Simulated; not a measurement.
# CaO, a composed functional: a self-consistent calculation at fixed positions

Program: an electronic-structure code (development build), plane waves with its own PAW datasets. The cell matches entry 9006723 of the Crystallography Open Database, at 0.997 times its volume per atom.

## Input

Lengths are in Å, energies in eV and positions fractional. Keys for the starting density, mixing and convergence are left out.

```yaml
crystal:
  lattice:
    - [0.0, 2.45474226, 2.45474226]
    - [2.45474226, 0.0, 2.45474226]
    - [2.45474226, 2.45474226, 0.0]
  atoms:
    - { symbol: Ca, position: [0.0, 0.0, 0.0] }
    - { symbol: O, position: [0.5, 0.5, 0.5] }
kpoints:
  mp_grid: { grid: [6, 6, 6], shift: [0.0, 0.0, 0.0] }
magnetization:
  spin_polarized: false
scf:
  occupations: { method: fermi_dirac }
  lower_state_search: "off"
hamiltonian:
  pseudopotentials: { kind: paw }
  xc:
    exchange: { pbe: { weight: 1.0, kappa: 0.608, mu: 0.1704 } }
    correlation: lda
basis:
  ecutwfc: 420
```

## Result

- Free energy: -2397.7183 eV per cell, -1198.8591 eV per atom (its zero depends on the PAW datasets)
- Energy extrapolated to zero smearing: -2397.7183 eV per cell
- Valence electrons: 16
- k-points at the start of the run: 16
- Spin: not polarised

Electrons near each atom are the smooth valence density's integral over a sphere (radii in Å: Ca 1.40, O 0.95). The spheres may overlap, only waves up to 11 Å⁻¹ are summed, and the values aren't ionic charges.

| Atom | Electrons |
|---|---|
| Ca 1 | 8.57 |
| O 2 | 5.66 |

Long-wave Fourier components of the smooth valence density, as its integral over the cell times exp(-iG·r), in electrons:

| h k l | d, Å | Re | Im |
|---|---|---|---|
| 0 0 1 | 2.834 | 0.97 | 0.00 |
| 0 1 0 | 2.834 | 0.97 | 0.00 |
| 1 0 0 | 2.834 | 0.97 | 0.00 |
| 1 1 1 | 2.834 | 0.97 | 0.00 |
| 0 1 1 | 2.455 | 8.63 | 0.00 |
| 1 0 1 | 2.455 | 8.63 | 0.00 |
| 1 1 0 | 2.455 | 8.63 | 0.00 |
| 0 1 -1 | 1.736 | 5.16 | 0.00 |
| 1 0 -1 | 1.736 | 5.16 | 0.00 |
| 1 1 2 | 1.736 | 5.16 | 0.00 |
| 1 2 1 | 1.736 | 5.16 | 0.00 |
| 1 -1 0 | 1.736 | 5.16 | 0.00 |
| 2 1 1 | 1.736 | 5.16 | 0.00 |
| 0 1 2 | 1.480 | 0.25 | 0.00 |

This state isn't known to be the ground state.
